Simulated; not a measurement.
# SeO2Yb2, a composed functional: a self-consistent calculation at fixed positions

Program: an electronic-structure code (development build), plane waves with its own PAW datasets. The cell is strained, with displaced atoms. It was generated, and needn't be a real material.

## Input

Lengths are in Å, energies in eV and positions fractional. Keys for the starting density, mixing and convergence are left out.

```yaml
crystal:
  lattice:
    - [1.915568, 3.306903, -0.043936]
    - [-1.845923, 3.266693, -0.076135]
    - [0.057334, -0.12344, 6.501942]
  atoms:
    - { symbol: Se, position: [0.932698, 0.051952, 0.980832] }
    - { symbol: O, position: [0.338167, 0.341815, 0.671363] }
    - { symbol: O, position: [0.64603, 0.705204, 0.396358] }
    - { symbol: Yb, position: [0.38176, 0.321102, 0.282714] }
    - { symbol: Yb, position: [0.693674, 0.658383, 0.722079] }
kpoints:
  mp_grid: { grid: [6, 6, 3], shift: [0.5, 0.0, 0.5] }
magnetization:
  spin_polarized: false
scf:
  occupations: { method: fermi_dirac }
  lower_state_search: "off"
hamiltonian:
  pseudopotentials: { kind: paw }
  xc:
    exchange: { pbe: { weight: 1.0, kappa: 0.811, mu: 0.2045 } }
    correlation: lyp
basis:
  ecutwfc: 420
```

## Result

- Free energy: -34131.1115 eV per cell, -6826.2223 eV per atom (its zero depends on the PAW datasets)
- Energy extrapolated to zero smearing: -34130.9172 eV per cell
- Valence electrons: 76
- k-points at the start of the run: 54
- Spin: not polarised

Electrons near each atom are the smooth valence density's integral over a sphere (radii in Å: Se 1.40, O 0.95, Yb 1.40). The spheres may overlap, only waves up to 11 Å⁻¹ are summed, and the values aren't ionic charges.

| Atom | Electrons |
|---|---|
| Se 1 | 15.31 |
| O 2 | 5.71 |
| O 3 | 5.74 |
| Yb 4 | 22.14 |
| Yb 5 | 22.41 |

Long-wave Fourier components of the smooth valence density, as its integral over the cell times exp(-iG·r), in electrons:

| h k l | d, Å | Re | Im |
|---|---|---|---|
| 0 0 1 | 6.498 | -0.91 | 3.48 |
| 1 0 0 | 3.295 | -13.6 | 9.03 |
| 1 1 0 | 3.284 | -8.77 | 4.27 |
| 0 0 2 | 3.249 | -22.0 | 4.31 |
| 0 1 0 | 3.233 | -9.79 | -4.16 |
| 1 1 -1 | 2.977 | -5.64 | 4.82 |
| 1 0 -1 | 2.942 | 37.2 | -3.93 |
| 1 0 1 | 2.935 | -4.10 | 9.95 |
| 0 1 -1 | 2.935 | 36.6 | -2.49 |
| 1 1 1 | 2.888 | 38.0 | -2.58 |
| 0 1 1 | 2.856 | -5.91 | -6.39 |
| 1 1 -2 | 2.354 | 24.1 | -6.06 |
| 0 1 -2 | 2.332 | 18.0 | -2.52 |
| 1 0 -2 | 2.317 | 20.3 | 3.50 |

This state isn't known to be the ground state.
